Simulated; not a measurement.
# Cl8Pa2, r2SCAN: a self-consistent calculation at fixed positions

Program: an electronic-structure code (development build), plane waves with its own PAW datasets. The cell is a crystal's, with a point defect. It was generated, and needn't be a real material.

## Input

Lengths are in Å, energies in eV and positions fractional. Keys for the starting density, mixing and convergence are left out.

```yaml
crystal:
  lattice:
    - [-4.065255, 4.366795, 3.893013]
    - [4.081526, -4.279052, 3.813753]
    - [4.212181, 4.425978, -3.795709]
  atoms:
    - { symbol: Cl, position: [0.357444, 0.803306, 0.552991] }
    - { symbol: Cl, position: [0.76001, 0.724922, 0.402406] }
    - { symbol: Cl, position: [0.751004, 0.789993, 0.948907] }
    - { symbol: Cl, position: [0.817382, 0.373626, 0.100439] }
    - { symbol: Cl, position: [0.629667, 0.189884, 0.433527] }
    - { symbol: Pa, position: [0.222382, 0.62718, 0.906753] }
    - { symbol: Cl, position: [0.249951, 0.211613, 0.061151] }
    - { symbol: Cl, position: [0.209814, 0.237264, 0.556815] }
    - { symbol: Cl, position: [0.119017, 0.874568, 0.24972] }
    - { symbol: Pa, position: [0.869935, 0.105336, 0.735083] }
kpoints:
  mp_grid: { grid: [3, 3, 3], shift: [0.5, 0.0, 0.0] }
magnetization:
  spin_polarized: false
scf:
  occupations: { method: fermi_dirac }
  lower_state_search: "off"
hamiltonian:
  pseudopotentials: { kind: paw }
  xc: r2scan
total_charge: 2
basis:
  ecutwfc: 500
```

## Result

- Free energy: -36004.1344 eV per cell, -3600.4134 eV per atom (its zero depends on the PAW datasets)
- Energy extrapolated to zero smearing: -36003.9818 eV per cell
- Valence electrons: 80
- k-points at the start of the run: 14
- Spin: not polarised

Electrons near each atom are the smooth valence density's integral over a sphere (radii in Å: Cl 1.28, Pa 1.40). The spheres may overlap, only waves up to 11 Å⁻¹ are summed, and the values aren't ionic charges.

| Atom | Electrons |
|---|---|
| Cl 1 | 6.02 |
| Cl 2 | 6.12 |
| Cl 3 | 6.01 |
| Cl 4 | 6.01 |
| Cl 5 | 6.06 |
| Pa 6 | 9.28 |
| Cl 7 | 6.08 |
| Cl 8 | 6.06 |
| Cl 9 | 5.99 |
| Pa 10 | 9.39 |

Long-wave Fourier components of the smooth valence density, as its integral over the cell times exp(-iG·r), in electrons:

| h k l | d, Å | Re | Im |
|---|---|---|---|
| 0 0 1 | 6.136 | 1.29 | 3.20 |
| 1 -1 0 | 5.929 | -0.04 | 6.36 |
| 1 0 0 | 5.859 | 8.80 | -0.84 |
| 0 1 -1 | 5.730 | -11.2 | 0.56 |
| 0 1 0 | 5.654 | 7.16 | 0.41 |
| 1 0 -1 | 5.633 | 6.11 | -4.72 |
| 1 -1 1 | 4.394 | -18.4 | 0.49 |
| 1 -1 -1 | 4.145 | 18.2 | 2.25 |
| 1 1 -1 | 3.853 | 2.79 | -1.83 |
| 1 0 1 | 3.538 | 7.82 | -0.62 |
| 0 1 -2 | 3.476 | 7.48 | 2.98 |
| 2 -1 0 | 3.453 | 3.69 | 3.23 |
| 0 1 1 | 3.426 | -5.80 | 2.73 |
| 1 -2 1 | 3.404 | -0.11 | -0.38 |

This state isn't known to be the ground state.
